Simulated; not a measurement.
# Se8Ag3PdAl4, LDA: a self-consistent calculation at fixed positions

Program: an electronic-structure code (development build), plane waves with its own PAW datasets. The cell is a crystal's, with a point defect. It was generated, and needn't be a real material.

## Input

Lengths are in Å, energies in eV and positions fractional. Keys for the starting density, mixing and convergence are left out.

```yaml
crystal:
  lattice:
    - [6.378478, 0.022887, -0.108904]
    - [0.045874, 13.427652, -0.24047]
    - [-0.066166, -0.072891, 4.081597]
  atoms:
    - { symbol: Se, position: [0.089299, 0.228351, 0.733853] }
    - { symbol: Se, position: [0.411359, 0.775864, 0.225122] }
    - { symbol: Se, position: [0.592766, 0.272448, 0.276668] }
    - { symbol: Se, position: [0.915469, 0.726849, 0.767703] }
    - { symbol: Ag, position: [0.303995, 0.378029, 0.007135] }
    - { symbol: Pd, position: [0.199749, 0.62455, 0.496538] }
    - { symbol: Ag, position: [0.807339, 0.118679, 0.999458] }
    - { symbol: Ag, position: [0.708394, 0.879932, 0.487987] }
    - { symbol: Se, position: [0.483719, 0.026721, 0.732257] }
    - { symbol: Se, position: [0.022597, 0.974082, 0.225898] }
    - { symbol: Se, position: [0.995308, 0.476153, 0.280811] }
    - { symbol: Se, position: [0.516056, 0.528121, 0.777405] }
    - { symbol: Al, position: [0.292466, 0.12847, 0.217417] }
    - { symbol: Al, position: [0.215905, 0.874496, 0.735143] }
    - { symbol: Al, position: [0.800429, 0.369827, 0.762234] }
    - { symbol: Al, position: [0.703663, 0.631644, 0.262749] }
kpoints:
  mp_grid: { grid: [3, 2, 5], shift: [0.5, 0.0, 0.5] }
magnetization:
  spin_polarized: false
scf:
  occupations: { method: cold, width: 0.2799 }
  lower_state_search: "off"
hamiltonian:
  pseudopotentials: { kind: paw }
  xc: lda
basis:
  ecutwfc: 420
```

## Result

- Free energy: -74341.5511 eV per cell, -4646.3469 eV per atom (its zero depends on the PAW datasets)
- Energy extrapolated to zero smearing: -74341.5776 eV per cell
- Valence electrons: 215
- k-points at the start of the run: 16
- Spin: not polarised

Electrons near each atom are the smooth valence density's integral over a sphere (radii in Å: Se 1.40, Ag 1.40, Pd 1.40, Al 1.40). The spheres may overlap, only waves up to 11 Å⁻¹ are summed, and the values aren't ionic charges.

| Atom | Electrons |
|---|---|
| Se 1 | 15.04 |
| Se 2 | 15.02 |
| Se 3 | 15.02 |
| Se 4 | 14.99 |
| Ag 5 | 18.11 |
| Pd 6 | 17.21 |
| Ag 7 | 18.11 |
| Ag 8 | 18.10 |
| Se 9 | 15.05 |
| Se 10 | 15.05 |
| Se 11 | 15.01 |
| Se 12 | 14.98 |
| Al 13 | 1.77 |
| Al 14 | 1.78 |
| Al 15 | 1.76 |
| Al 16 | 1.76 |

Long-wave Fourier components of the smooth valence density, as its integral over the cell times exp(-iG·r), in electrons:

| h k l | d, Å | Re | Im |
|---|---|---|---|
| 0 1 0 | 13.421 | 1.59 | -0.12 |
| 0 2 0 | 6.710 | 2.19 | 0.69 |
| 1 0 0 | 6.376 | 1.25 | -0.72 |
| 1 1 0 | 5.773 | 0.62 | 31.3 |
| 1 -1 0 | 5.745 | 1.41 | 30.8 |
| 1 2 0 | 4.636 | 0.89 | -14.1 |
| 1 -2 0 | 4.608 | -1.20 | 13.8 |
| 0 3 0 | 4.474 | 0.72 | -0.08 |
| 0 0 1 | 4.078 | 1.35 | -1.72 |
| 0 1 -1 | 3.941 | -0.35 | -32.0 |
| 0 1 1 | 3.864 | 1.02 | -32.5 |
| 1 3 0 | 3.673 | -2.02 | -26.1 |
| 1 -3 0 | 3.652 | 1.12 | -25.2 |
| 0 2 -1 | 3.541 | -26.5 | -0.93 |

This state isn't known to be the ground state.
